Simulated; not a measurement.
# ThTe, r2SCAN: a self-consistent calculation at fixed positions

Program: an electronic-structure code (development build), plane waves with its own PAW datasets. The cell is a known structure type with other elements put in, at an estimated volume. It was generated, and needn't be a real material.

## Input

Lengths are in Å, energies in eV and positions fractional. Keys for the starting density, mixing and convergence are left out.

```yaml
crystal:
  lattice:
    - [0.0, 3.254985, 3.254985]
    - [3.254985, 0.0, 3.254985]
    - [3.254985, 3.254985, 0.0]
  atoms:
    - { symbol: Th, position: [0.0, 0.0, 0.0] }
    - { symbol: Te, position: [0.5, 0.5, 0.5] }
kpoints:
  mp_grid: { grid: [5, 5, 5], shift: [0.0, 0.0, 0.0] }
magnetization:
  spin_polarized: false
scf:
  occupations: { method: fermi_dirac, width: 0.0314 }
  lower_state_search: "off"
hamiltonian:
  pseudopotentials: { kind: paw }
  xc: r2scan
basis:
  ecutwfc: 500
```

## Result

- Free energy: -20241.5666 eV per cell, -10120.7833 eV per atom (its zero depends on the PAW datasets)
- Energy extrapolated to zero smearing: -20241.5599 eV per cell
- Valence electrons: 28
- k-points at the start of the run: 10
- Spin: not polarised

Electrons near each atom are the smooth valence density's integral over a sphere (radii in Å: Th 1.40, Te 1.40). The spheres may overlap, only waves up to 11 Å⁻¹ are summed, and the values aren't ionic charges.

| Atom | Electrons |
|---|---|
| Th 1 | 8.46 |
| Te 2 | 14.27 |

Long-wave Fourier components of the smooth valence density, as the integral over the cell of the density times exp(-iG·r), in electrons:

| h k l | d, Å | Re | Im |
|---|---|---|---|
| 0 0 1 | 3.759 | -5.66 | 0.00 |
| 0 1 0 | 3.759 | -5.66 | 0.00 |
| 1 0 0 | 3.759 | -5.66 | 0.00 |
| 1 1 1 | 3.759 | -5.66 | 0.00 |
| 0 1 1 | 3.255 | 14.4 | 0.00 |
| 1 0 1 | 3.255 | 14.4 | 0.00 |
| 1 1 0 | 3.255 | 14.4 | 0.00 |
| 0 1 -1 | 2.302 | 9.05 | 0.00 |
| 1 0 -1 | 2.302 | 9.05 | 0.00 |
| 1 1 2 | 2.302 | 9.05 | 0.00 |
| 1 2 1 | 2.302 | 9.05 | 0.00 |
| 1 -1 0 | 2.302 | 9.05 | 0.00 |
| 2 1 1 | 2.302 | 9.05 | 0.00 |
| 0 1 2 | 1.963 | -4.78 | 0.00 |

This state isn't known to be the ground state.
